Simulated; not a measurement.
# O2Pa2Br6, a composed functional: a self-consistent calculation at fixed positions

Program: an electronic-structure code (development build), plane waves with its own PAW datasets. The cell matches entry 2106490 of the Crystallography Open Database, at 0.998 times its volume per atom.

## Input

Lengths are in Å, energies in eV and positions fractional. Keys for the starting density, mixing and convergence are left out.

```yaml
crystal:
  lattice:
    - [0.0, 3.868484, 0.0]
    - [8.450004, -1.934242, 0.0]
    - [3.744864, 0.0, -8.543203]
  atoms:
    - { symbol: O, position: [0.731, 0.462, 0.579] }
    - { symbol: O, position: [0.269, 0.538, 0.421] }
    - { symbol: Pa, position: [0.196, 0.392, 0.6849] }
    - { symbol: Pa, position: [0.804, 0.608, 0.3151] }
    - { symbol: Br, position: [0.33, 0.66, 0.7505] }
    - { symbol: Br, position: [0.67, 0.34, 0.2495] }
    - { symbol: Br, position: [0.6169, 0.2338, 0.9341] }
    - { symbol: Br, position: [0.3831, 0.7662, 0.0659] }
    - { symbol: Br, position: [0.0479, 0.0958, 0.6497] }
    - { symbol: Br, position: [0.9521, 0.9042, 0.3503] }
kpoints:
  mp_grid: { grid: [5, 3, 2], shift: [0.0, 0.0, 0.5] }
magnetization:
  spin_polarized: false
scf:
  occupations: { method: fermi_dirac }
  lower_state_search: "off"
hamiltonian:
  pseudopotentials: { kind: paw }
  xc: { exchange: r2scan, correlation: pbe }
basis:
  ecutwfc: 500
```

## Result

- Free energy: -45220.1258 eV per cell, -4522.0126 eV per atom (its zero depends on the PAW datasets)
- Energy extrapolated to zero smearing: -45220.1258 eV per cell
- Valence electrons: 80
- k-points at the start of the run: 15
- Spin: not polarised

Electrons near each atom are the smooth valence density's integral over a sphere (radii in Å: O 0.95, Pa 1.40, Br 1.40). The spheres may overlap, only waves up to 11 Å⁻¹ are summed, and the values aren't ionic charges.

| Atom | Electrons |
|---|---|
| O 1 | 5.89 |
| O 2 | 5.89 |
| Pa 3 | 9.82 |
| Pa 4 | 9.82 |
| Br 5 | 6.19 |
| Br 6 | 6.19 |
| Br 7 | 6.15 |
| Br 8 | 6.15 |
| Br 9 | 6.15 |
| Br 10 | 6.15 |

Long-wave Fourier components of the smooth valence density, as its integral over the cell times exp(-iG·r), in electrons:

| h k l | d, Å | Re | Im |
|---|---|---|---|
| 0 0 1 | 8.543 | -14.9 | 0.00 |
| 0 1 0 | 7.739 | -23.1 | 0.00 |
| 0 1 1 | 7.402 | 25.1 | 0.00 |
| 0 1 -1 | 4.848 | -0.56 | 0.00 |
| 0 1 2 | 4.602 | -1.41 | 0.00 |
| 0 0 2 | 4.272 | -10.2 | 0.00 |
| 0 2 1 | 4.218 | -18.7 | 0.00 |
| 0 2 0 | 3.870 | 3.31 | 0.00 |
| 1 0 0 | 3.753 | 0.91 | 0.00 |
| 1 -1 0 | 3.753 | 0.91 | 0.00 |
| 0 2 2 | 3.701 | 7.19 | 0.00 |
| 1 0 1 | 3.566 | 2.18 | 0.00 |
| 1 -1 -1 | 3.566 | 2.18 | 0.00 |
| 1 0 -1 | 3.319 | -19.5 | 0.00 |

This state isn't known to be the ground state.
